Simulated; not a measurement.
# BrI2NLi6, PBE: a self-consistent calculation at fixed positions

Program: an electronic-structure code (development build), plane waves with its own PAW datasets. The cell is disordered. It was generated, and needn't be a real material.

## Input

Lengths are in Å, energies in eV and positions fractional. Keys for the starting density, mixing and convergence are left out.

```yaml
crystal:
  lattice:
    - [5.834136, -0.595708, -0.314769]
    - [-1.611223, 7.218476, -1.018055]
    - [-0.562793, 0.959786, 4.992685]
  atoms:
    - { symbol: Br, position: [0.267749, 0.122749, 0.003638] }
    - { symbol: I, position: [0.05325, 0.390477, 0.377966] }
    - { symbol: I, position: [0.815601, 0.079418, 0.691687] }
    - { symbol: "N", position: [0.976054, 0.043291, 0.29086] }
    - { symbol: Li, position: [0.541967, 0.881714, 0.07365] }
    - { symbol: Li, position: [0.762145, 0.725738, 0.525969] }
    - { symbol: Li, position: [0.529248, 0.361815, 0.392836] }
    - { symbol: Li, position: [0.384451, 0.546049, 0.818524] }
    - { symbol: Li, position: [0.062222, 0.754808, 0.153758] }
    - { symbol: Li, position: [0.715728, 0.357869, 0.928129] }
kpoints:
  mp_grid: { grid: [3, 3, 4], shift: [0.5, 0.5, 0.5] }
magnetization:
  spin_polarized: false
scf:
  occupations: { method: fermi_dirac }
  lower_state_search: "off"
hamiltonian:
  pseudopotentials: { kind: paw }
  xc: pbe
basis:
  ecutwfc: 420
```

## Result

- Free energy: -19419.7540 eV per cell, -1941.9754 eV per atom (its zero depends on the PAW datasets)
- Energy extrapolated to zero smearing: -19419.7276 eV per cell
- Valence electrons: 64
- k-points at the start of the run: 18
- Spin: not polarised

Electrons near each atom are the smooth valence density's integral over a sphere (radii in Å: Br 1.40, I 1.40, N 1.02, Li 1.40). The spheres may overlap, only waves up to 11 Å⁻¹ are summed, and the values aren't ionic charges.

| Atom | Electrons |
|---|---|
| Br 1 | 6.13 |
| I 2 | 15.15 |
| I 3 | 15.18 |
| N 4 | 4.43 |
| Li 5 | 2.52 |
| Li 6 | 2.53 |
| Li 7 | 2.55 |
| Li 8 | 2.52 |
| Li 9 | 2.48 |
| Li 10 | 2.65 |

Long-wave Fourier components of the smooth valence density, as its integral over the cell times exp(-iG·r), in electrons:

| h k l | d, Å | Re | Im |
|---|---|---|---|
| 0 1 0 | 7.109 | 6.28 | -18.8 |
| 1 0 0 | 5.514 | 18.4 | 7.19 |
| 1 -1 0 | 5.165 | 0.06 | 20.8 |
| 0 0 1 | 5.030 | -8.60 | -2.02 |
| 0 1 1 | 4.142 | 6.12 | 16.3 |
| 0 1 -1 | 4.072 | 5.66 | -5.15 |
| 1 0 -1 | 4.070 | 1.07 | 2.15 |
| 1 -1 -1 | 3.954 | 7.13 | -15.1 |
| 1 1 0 | 3.838 | 1.14 | 2.24 |
| 0 2 0 | 3.554 | 9.36 | 0.10 |
| 1 -2 0 | 3.499 | -1.51 | 0.61 |
| 1 0 1 | 3.441 | -22.9 | -13.2 |
| 1 -1 1 | 3.332 | -3.55 | -11.2 |
| 1 1 -1 | 3.221 | 10.2 | -15.3 |

This state isn't known to be the ground state.
